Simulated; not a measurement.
# O8Li4Ti4, PBE +U: a self-consistent calculation at fixed positions

Program: an electronic-structure code (development build), plane waves with its own PAW datasets. The cell is a known structure type with other elements put in, at an estimated volume. It was generated, and needn't be a real material.

## Input

Lengths are in Å, energies in eV and positions fractional. Keys for the starting density, mixing and convergence are left out.

```yaml
crystal:
  lattice:
    - [4.50746697, 0.0, 5.96270828]
    - [0.0, 2.69503058, 0.0]
    - [4.50746697, 0.0, -5.96270828]
  atoms:
    - { symbol: O, position: [0.0625, 0.75, 0.1875] }
    - { symbol: O, position: [0.5625, 0.75, 0.6875] }
    - { symbol: O, position: [0.4375, 0.25, 0.3125] }
    - { symbol: O, position: [0.9375, 0.25, 0.8125] }
    - { symbol: Li, position: [0.1875, 0.25, 0.0625] }
    - { symbol: Li, position: [0.6875, 0.25, 0.5625] }
    - { symbol: Li, position: [0.3125, 0.75, 0.4375] }
    - { symbol: Li, position: [0.8125, 0.75, 0.9375] }
    - { symbol: Ti, position: [0.4375, 0.25, 0.8125] }
    - { symbol: Ti, position: [0.9375, 0.25, 0.3125] }
    - { symbol: Ti, position: [0.0625, 0.75, 0.6875] }
    - { symbol: Ti, position: [0.5625, 0.75, 0.1875] }
    - { symbol: O, position: [0.3125, 0.75, 0.9375] }
    - { symbol: O, position: [0.8125, 0.75, 0.4375] }
    - { symbol: O, position: [0.1875, 0.25, 0.5625] }
    - { symbol: O, position: [0.6875, 0.25, 0.0625] }
kpoints:
  mp_grid: { grid: [3, 7, 3], shift: [0.5, 0.0, 0.5] }
magnetization:
  spin_polarized: true
scf:
  occupations: { method: fermi_dirac }
hamiltonian:
  pseudopotentials: { kind: paw }
  xc: pbe
  hubbard:
    projectors: all-electron-ortho-atomic
    sites: [{ species: Ti, l: d, u_eff: 3.8 }]
basis:
  ecutwfc: 420
```

## Result

- Free energy: -15364.0485 eV per cell, -960.2530 eV per atom (its zero depends on the PAW datasets)
- Energy extrapolated to zero smearing: -15364.0481 eV per cell
- Valence electrons: 108
- k-points at the start of the run: 32 (the crystal's symmetry wasn't imposed)
- Spin: collinear
- Total spin moment of the cell: about 0.0 μB

Electrons near each atom are the smooth valence density's integral over a sphere (radii in Å: O 0.95, Li 1.40, Ti 1.40). The spheres may overlap, only waves up to 11 Å⁻¹ are summed, and the values aren't ionic charges. The spin moments are the program's own, from other spheres that don't overlap.

| Atom | Electrons | Spin moment, μB |
|---|---|---|
| O 1 | 5.74 | 0.01 |
| O 2 | 5.74 | -0.01 |
| O 3 | 5.74 | 0.01 |
| O 4 | 5.74 | -0.01 |
| Li 5 | 3.64 | 0.00 |
| Li 6 | 3.64 | 0.00 |
| Li 7 | 3.64 | 0.00 |
| Li 8 | 3.64 | 0.00 |
| Ti 9 | 11.57 | -0.66 |
| Ti 10 | 11.57 | 0.66 |
| Ti 11 | 11.57 | -0.66 |
| Ti 12 | 11.57 | 0.66 |
| O 13 | 5.81 | -0.01 |
| O 14 | 5.81 | 0.01 |
| O 15 | 5.81 | -0.01 |
| O 16 | 5.81 | 0.01 |

Long-wave Fourier components of the smooth valence density, as its integral over the cell times exp(-iG·r), in electrons:

| h k l | d, Å | Re | Im |
|---|---|---|---|
| 1 0 -1 | 5.963 | -21.4 | 0.00 |
| 0 0 2 | 3.596 | -17.5 | 0.00 |
| 2 0 0 | 3.596 | 17.5 | 0.00 |
| 2 0 -2 | 2.981 | 0.04 | 0.00 |
| 1 0 -3 | 2.487 | 0.29 | 0.00 |
| 3 0 -1 | 2.487 | -0.29 | 0.00 |
| 1 1 -1 | 2.456 | 12.1 | 0.00 |
| 1 -1 -1 | 2.456 | -12.1 | 0.00 |
| 1 1 1 | 2.313 | -0.24 | 0.00 |
| 1 -1 1 | 2.313 | -0.02 | 0.00 |
| 2 0 2 | 2.254 | -57.3 | 0.00 |
| 0 1 2 | 2.156 | 10.5 | 0.00 |
| 0 1 -2 | 2.156 | -10.3 | 0.00 |
| 2 1 0 | 2.156 | 10.5 | 0.00 |

This state isn't known to be the ground state.
